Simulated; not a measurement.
# Nd2Fe2Si4, r2SCAN: a self-consistent calculation at fixed positions

Program: an electronic-structure code (development build), plane waves with its own PAW datasets. The cell matches entry 1008442 of the Crystallography Open Database, at 0.979 times its volume per atom.

## Input

Lengths are in Å, energies in eV and positions fractional. Keys for the starting density, mixing and convergence are left out.

```yaml
crystal:
  lattice:
    - [2.0266285, 8.4302185, 0.0]
    - [2.0266285, -8.4302185, 0.0]
    - [0.0, 0.0, -3.97580623]
  atoms:
    - { symbol: Nd, position: [0.1028, 0.8972, 0.75] }
    - { symbol: Nd, position: [0.8972, 0.1028, 0.25] }
    - { symbol: Fe, position: [0.7527, 0.2473, 0.75] }
    - { symbol: Fe, position: [0.2473, 0.7527, 0.25] }
    - { symbol: Si, position: [0.4614, 0.5386, 0.75] }
    - { symbol: Si, position: [0.5386, 0.4614, 0.25] }
    - { symbol: Si, position: [0.3232, 0.6768, 0.75] }
    - { symbol: Si, position: [0.6768, 0.3232, 0.25] }
kpoints:
  mp_grid: { grid: [5, 5, 5], shift: [0.0, 0.0, 0.0] }
magnetization:
  spin_polarized: true
scf:
  occupations: { method: fermi_dirac, width: 0.0947 }
hamiltonian:
  pseudopotentials: { kind: paw }
  xc: r2scan
basis:
  ecutwfc: 500
```

## Result

- Free energy: -26223.1881 eV per cell, -3277.8985 eV per atom (its zero depends on the PAW datasets)
- Energy extrapolated to zero smearing: -26223.1204 eV per cell
- Valence electrons: 76
- k-points at the start of the run: 63 (the crystal's symmetry wasn't imposed)
- Spin: collinear
- Total spin moment of the cell: about -1.5 μB

Electrons near each atom are the smooth valence density's integral over a sphere (radii in Å: Nd 1.40, Fe 1.40, Si 1.40). The spheres may overlap, only waves up to 11 Å⁻¹ are summed, and the values aren't ionic charges. The spin moments are the program's own, from other spheres that don't overlap.

| Atom | Electrons | Spin moment, μB |
|---|---|---|
| Nd 1 | 11.61 | -3.09 |
| Nd 2 | 11.61 | -3.09 |
| Fe 3 | 15.89 | 2.51 |
| Fe 4 | 15.89 | 2.51 |
| Si 5 | 3.67 | 0.01 |
| Si 6 | 3.67 | 0.01 |
| Si 7 | 3.86 | -0.05 |
| Si 8 | 3.86 | -0.05 |

Long-wave Fourier components of the smooth valence density, as its integral over the cell times exp(-iG·r), in electrons:

| h k l | d, Å | Re | Im |
|---|---|---|---|
| 1 -1 0 | 8.430 | -21.7 | 0.00 |
| 2 -2 0 | 4.215 | 12.3 | 0.00 |
| 0 1 0 | 3.941 | 8.92 | 0.00 |
| 1 0 0 | 3.941 | 8.92 | 0.00 |
| 1 -1 1 | 3.596 | 10.3 | 0.00 |
| 1 -1 -1 | 3.596 | -10.3 | 0.00 |
| 1 -2 0 | 3.288 | -5.73 | 0.00 |
| 2 -1 0 | 3.288 | -5.73 | 0.00 |
| 2 -2 1 | 2.892 | 8.35 | 0.00 |
| 2 -2 -1 | 2.892 | -8.35 | 0.00 |
| 3 -3 0 | 2.810 | -28.7 | 0.00 |
| 0 1 1 | 2.799 | 12.8 | 0.00 |
| 0 1 -1 | 2.799 | -12.8 | 0.00 |
| 1 0 1 | 2.799 | -12.8 | 0.00 |

This state isn't known to be the ground state. An open f shell has many self-consistent states, and a run often ends in a higher one.
